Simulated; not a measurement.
# Ba2BiSbO6, r2SCAN: a self-consistent calculation at fixed positions

Program: an electronic-structure code (development build), plane waves with its own PAW datasets. The cell is strained, with displaced atoms. It was generated, and needn't be a real material.

## Input

Lengths are in Å, energies in eV and positions fractional. Keys for the starting density, mixing and convergence are left out.

```yaml
crystal:
  lattice:
    - [0.095309, 5.829405, -0.09662]
    - [2.935242, -2.935205, 4.312779]
    - [3.370793, 3.031292, -4.531647]
  atoms:
    - { symbol: Ba, position: [0.259759, 0.757075, 0.249112] }
    - { symbol: Ba, position: [0.766399, 0.225659, 0.728637] }
    - { symbol: Bi, position: [0.033023, 0.017362, 0.968387] }
    - { symbol: Sb, position: [0.511846, 0.528691, 0.512944] }
    - { symbol: O, position: [0.286729, 0.337267, 0.803139] }
    - { symbol: O, position: [0.729266, 0.667887, 0.216226] }
    - { symbol: O, position: [0.228595, 0.248428, 0.304361] }
    - { symbol: O, position: [0.3339, 0.769849, 0.686242] }
    - { symbol: O, position: [0.791725, 0.773126, 0.704624] }
    - { symbol: O, position: [0.688424, 0.2422, 0.273345] }
kpoints:
  mp_grid: { grid: [4, 4, 4], shift: [0.0, 0.5, 0.0] }
magnetization:
  spin_polarized: false
scf:
  occupations: { method: fermi_dirac }
  lower_state_search: "off"
hamiltonian:
  pseudopotentials: { kind: paw }
  xc: r2scan
basis:
  ecutwfc: 500
```

## Result

- Free energy: -34255.6337 eV per cell, -3425.5634 eV per atom (its zero depends on the PAW datasets)
- Energy extrapolated to zero smearing: -34255.6337 eV per cell
- Valence electrons: 86
- k-points at the start of the run: 32
- Spin: not polarised

Electrons near each atom are the smooth valence density's integral over a sphere (radii in Å: Ba 1.40, Bi 1.40, Sb 1.40, O 0.95). The spheres may overlap, only waves up to 11 Å⁻¹ are summed, and the values aren't ionic charges.

| Atom | Electrons |
|---|---|
| Ba 1 | 7.35 |
| Ba 2 | 7.37 |
| Bi 3 | 12.71 |
| Sb 4 | 13.93 |
| O 5 | 5.71 |
| O 6 | 5.68 |
| O 7 | 5.65 |
| O 8 | 5.87 |
| O 9 | 5.73 |
| O 10 | 5.69 |

Long-wave Fourier components of the smooth valence density, as the integral over the cell of the density times exp(-iG·r), in electrons:

| h k l | d, Å | Re | Im |
|---|---|---|---|
| 0 0 1 | 5.289 | -4.87 | 2.49 |
| 0 1 0 | 4.936 | -2.85 | 0.88 |
| 1 -1 1 | 4.915 | -5.20 | 0.82 |
| 1 0 0 | 4.778 | -5.01 | -1.06 |
| 0 1 -1 | 4.364 | 19.0 | -6.56 |
| 1 0 1 | 4.339 | 19.5 | -1.13 |
| 1 -1 0 | 4.212 | 20.9 | 1.62 |
| 1 -1 2 | 3.196 | 16.2 | 5.86 |
| 0 1 1 | 3.145 | 12.3 | -1.11 |
| 1 0 -1 | 3.072 | 15.3 | -3.17 |
| 1 -2 1 | 2.991 | 15.1 | 2.31 |
| 1 1 0 | 2.970 | 14.6 | -4.00 |
| 2 -1 1 | 2.913 | 14.7 | -2.88 |
| 1 0 2 | 2.733 | 8.10 | 1.72 |

This state isn't known to be the ground state.
